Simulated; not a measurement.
# Ca4C6Li2H2, PBE: a self-consistent calculation at fixed positions

Program: an electronic-structure code (development build), plane waves with its own PAW datasets. The cell is a slab in vacuum. It was generated, and needn't be a real material.

## Input

Lengths are in Å, energies in eV and positions fractional. Keys for the starting density, mixing and convergence are left out.

```yaml
crystal:
  lattice:
    - [6.775466, 0.0, 0.0]
    - [-0.032809, -3.726192, 0.0]
    - [0.0, 0.0, 15.602731]
  atoms:
    - { symbol: Ca, position: [0.180376, 0.499309, 0.185504] }
    - { symbol: Ca, position: [0.327029, 0.494025, 0.395287] }
    - { symbol: Ca, position: [0.81124, 0.46423, 0.02764] }
    - { symbol: Ca, position: [0.689931, 0.476096, 0.252851] }
    - { symbol: C, position: [0.622073, 0.003875, 0.379299] }
    - { symbol: C, position: [0.875397, 0.988142, 0.172032] }
    - { symbol: C, position: [0.380029, 0.995431, 0.26762] }
    - { symbol: C, position: [0.1379, 0.01672, 0.044333] }
    - { symbol: C, position: [0.004018, 0.987244, 0.103255] }
    - { symbol: C, position: [0.492781, 0.022712, 0.320887] }
    - { symbol: Li, position: [0.992185, 0.996296, 0.329281] }
    - { symbol: Li, position: [0.504156, 0.987061, 0.111264] }
    - { symbol: H, position: [0.004918, 0.480269, 0.325556] }
    - { symbol: H, position: [0.499291, 0.510845, 0.115726] }
kpoints:
  mp_grid: { grid: [3, 5, 1], shift: [0.0, 0.0, 0.0] }
magnetization:
  spin_polarized: false
scf:
  occupations: { method: fermi_dirac }
  lower_state_search: "off"
hamiltonian:
  pseudopotentials: { kind: paw }
  xc: pbe
basis:
  ecutwfc: 420
```

## Result

- Free energy: -9210.2446 eV per cell, -657.8746 eV per atom (its zero depends on the PAW datasets)
- Energy extrapolated to zero smearing: -9210.1797 eV per cell
- Valence electrons: 72
- k-points at the start of the run: 8
- Spin: not polarised

Electrons near each atom are the smooth valence density's integral over a sphere (radii in Å: Ca 1.40, C 1.06, Li 1.40, H 0.66). The spheres may overlap, only waves up to 11 Å⁻¹ are summed, and the values aren't ionic charges.

| Atom | Electrons |
|---|---|
| Ca 1 | 8.55 |
| Ca 2 | 8.52 |
| Ca 3 | 8.43 |
| Ca 4 | 8.59 |
| C 5 | 4.19 |
| C 6 | 4.01 |
| C 7 | 4.64 |
| C 8 | 4.05 |
| C 9 | 4.72 |
| C 10 | 5.41 |
| Li 11 | 2.76 |
| Li 12 | 2.77 |
| H 13 | 0.65 |
| H 14 | 0.65 |

Long-wave Fourier components of the smooth valence density, as its integral over the cell times exp(-iG·r), in electrons:

| h k l | d, Å | Re | Im |
|---|---|---|---|
| 0 0 1 | 15.603 | 10.5 | -49.4 |
| 0 0 2 | 7.801 | -9.76 | -2.37 |
| 1 0 0 | 6.775 | -0.70 | 0.35 |
| 1 0 1 | 6.215 | 11.9 | 10.1 |
| 1 0 -1 | 6.215 | 14.9 | 3.24 |
| 0 0 3 | 5.201 | 8.78 | -6.96 |
| 1 0 2 | 5.115 | 8.39 | -11.3 |
| 1 0 -2 | 5.115 | 3.22 | 14.5 |
| 1 0 3 | 4.125 | -8.73 | 3.89 |
| 1 0 -3 | 4.125 | 0.48 | 7.76 |
| 0 0 4 | 3.901 | -1.41 | -3.54 |
| 0 1 0 | 3.726 | -6.21 | -2.84 |
| 0 1 1 | 3.624 | -1.92 | 2.55 |
| 0 1 -1 | 3.624 | 0.89 | -4.18 |

This state isn't known to be the ground state.
